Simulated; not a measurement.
# MgPd, a composed functional: a self-consistent calculation at fixed positions

Program: an electronic-structure code (development build), plane waves with its own PAW datasets. The cell matches entry 1538006 of the Crystallography Open Database, at 1.043 times its volume per atom.

## Input

Lengths are in Å, energies in eV and positions fractional. Keys for the starting density, mixing and convergence are left out.

```yaml
crystal:
  lattice:
    - [3.204741, 0.0, 0.0]
    - [0.0, 3.204741, 0.0]
    - [0.0, 0.0, 3.204741]
  atoms:
    - { symbol: Mg, position: [0.0, 0.0, 0.0] }
    - { symbol: Pd, position: [0.5, 0.5, 0.5] }
kpoints:
  mp_grid: { grid: [4, 4, 4], shift: [0, 0, 0] }
magnetization:
  spin_polarized: false
scf:
  occupations: { method: fermi_dirac }
hamiltonian:
  pseudopotentials: { kind: paw }
  xc:
    exchange: pbe
    correlation: pbe
    exx: { coeff: 0.484, omega: 0.241 }
basis:
  ecutwfc: 420
```

## Result

The hybrid ran on the mesh above. Its free energy and density were then corrected to a 6×6×6 mesh, by adding the change that a PBE run showed between the two meshes.

- Free energy: -8903.8036 eV per cell, -4451.9018 eV per atom (its zero depends on the PAW datasets)
- Valence electrons: 28
- k-points at the start of the run: 10
- Spin: not polarised

Electrons near each atom are the smooth valence density's integral over a sphere (radii in Å: Mg 1.40, Pd 1.40). The spheres may overlap, only waves up to 11 Å⁻¹ are summed, and the values aren't ionic charges.

| Atom | Electrons |
|---|---|
| Mg 1 | 9.08 |
| Pd 2 | 17.38 |

Long-wave Fourier components of the smooth valence density, as its integral over the cell times exp(-iG·r), in electrons:

| h k l | d, Å | Re | Im |
|---|---|---|---|
| 0 0 1 | 3.205 | -5.04 | 0.00 |
| 0 1 0 | 3.205 | -5.04 | 0.00 |
| 1 0 0 | 3.205 | -5.04 | 0.00 |
| 0 1 1 | 2.266 | 15.0 | 0.00 |
| 0 1 -1 | 2.266 | 15.0 | 0.00 |
| 1 0 1 | 2.266 | 15.0 | 0.00 |
| 1 0 -1 | 2.266 | 15.0 | 0.00 |
| 1 1 0 | 2.266 | 15.0 | 0.00 |
| 1 -1 0 | 2.266 | 15.0 | 0.00 |
| 1 1 1 | 1.850 | -1.06 | 0.00 |
| 1 1 -1 | 1.850 | -1.06 | 0.00 |
| 1 -1 1 | 1.850 | -1.06 | 0.00 |
| 1 -1 -1 | 1.850 | -1.06 | 0.00 |
| 0 0 2 | 1.602 | 9.84 | 0.00 |

This state isn't known to be the ground state.
